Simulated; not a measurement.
# Si4Cu4Nb5, PBE: a self-consistent calculation at fixed positions

Program: an electronic-structure code (development build), plane waves with its own PAW datasets. The cell matches entry 1537323 of the Crystallography Open Database, at 1.005 times its volume per atom.

## Input

Lengths are in Å, energies in eV and positions fractional. Keys for the starting density, mixing and convergence are left out.

```yaml
crystal:
  lattice:
    - [0.0, 0.0, 3.6061]
    - [5.103467, -5.103467, 1.80305]
    - [5.103467, 5.103467, -1.80305]
  atoms:
    - { symbol: Si, position: [0.2481, 0.1923, 0.6885] }
    - { symbol: Si, position: [0.4404, 0.3115, 0.1923] }
    - { symbol: Si, position: [0.7519, 0.8077, 0.3115] }
    - { symbol: Si, position: [0.5596, 0.6885, 0.8077] }
    - { symbol: Cu, position: [0.39695, 0.68469, 0.47859] }
    - { symbol: Cu, position: [0.08164, 0.52141, 0.68469] }
    - { symbol: Cu, position: [0.60305, 0.31531, 0.52141] }
    - { symbol: Cu, position: [0.91836, 0.47859, 0.31531] }
    - { symbol: Nb, position: [0.12863, 0.06713, 0.32439] }
    - { symbol: Nb, position: [0.19576, 0.67561, 0.06713] }
    - { symbol: Nb, position: [0.87137, 0.93287, 0.67561] }
    - { symbol: Nb, position: [0.80424, 0.32439, 0.93287] }
    - { symbol: Nb, position: [0.5, 0.0, 0.0] }
kpoints:
  mp_grid: { grid: [5, 3, 3], shift: [0.5, 0.0, 0.0] }
magnetization:
  spin_polarized: false
scf:
  occupations: { method: fermi_dirac }
  lower_state_search: "off"
hamiltonian:
  pseudopotentials: { kind: paw }
  xc: pbe
basis:
  ecutwfc: 420
```

## Result

- Free energy: -51812.0017 eV per cell, -3985.5386 eV per atom (its zero depends on the PAW datasets)
- Energy extrapolated to zero smearing: -51811.9231 eV per cell
- Valence electrons: 157
- k-points at the start of the run: 23
- Spin: not polarised

Electrons near each atom are the smooth valence density's integral over a sphere (radii in Å: Si 1.40, Cu 1.40, Nb 1.40). The spheres may overlap, only waves up to 11 Å⁻¹ are summed, and the values aren't ionic charges.

| Atom | Electrons |
|---|---|
| Si 1 | 3.91 |
| Si 2 | 3.91 |
| Si 3 | 3.91 |
| Si 4 | 3.91 |
| Cu 5 | 19.00 |
| Cu 6 | 19.00 |
| Cu 7 | 19.00 |
| Cu 8 | 19.00 |
| Nb 9 | 11.36 |
| Nb 10 | 11.36 |
| Nb 11 | 11.36 |
| Nb 12 | 11.36 |
| Nb 13 | 11.45 |

Long-wave Fourier components of the smooth valence density, as its integral over the cell times exp(-iG·r), in electrons:

| h k l | d, Å | Re | Im |
|---|---|---|---|
| 0 0 1 | 7.217 | -28.1 | 0.00 |
| 0 1 0 | 7.217 | -28.1 | 0.00 |
| 0 1 1 | 5.104 | 19.2 | 0.00 |
| 0 1 -1 | 5.104 | 19.2 | 0.00 |
| 0 0 2 | 3.609 | 13.3 | 0.00 |
| 0 2 0 | 3.609 | 13.3 | 0.00 |
| 1 0 0 | 3.400 | 7.59 | 0.00 |
| 1 0 -1 | 3.400 | 7.59 | 0.00 |
| 1 1 0 | 3.400 | 7.59 | 0.00 |
| 1 1 -1 | 3.400 | 7.59 | 0.00 |
| 0 1 2 | 3.228 | 10.6 | 0.00 |
| 0 1 -2 | 3.228 | -2.97 | 0.00 |
| 0 2 1 | 3.228 | -2.97 | 0.00 |
| 0 2 -1 | 3.228 | 10.6 | 0.00 |

This state isn't known to be the ground state.
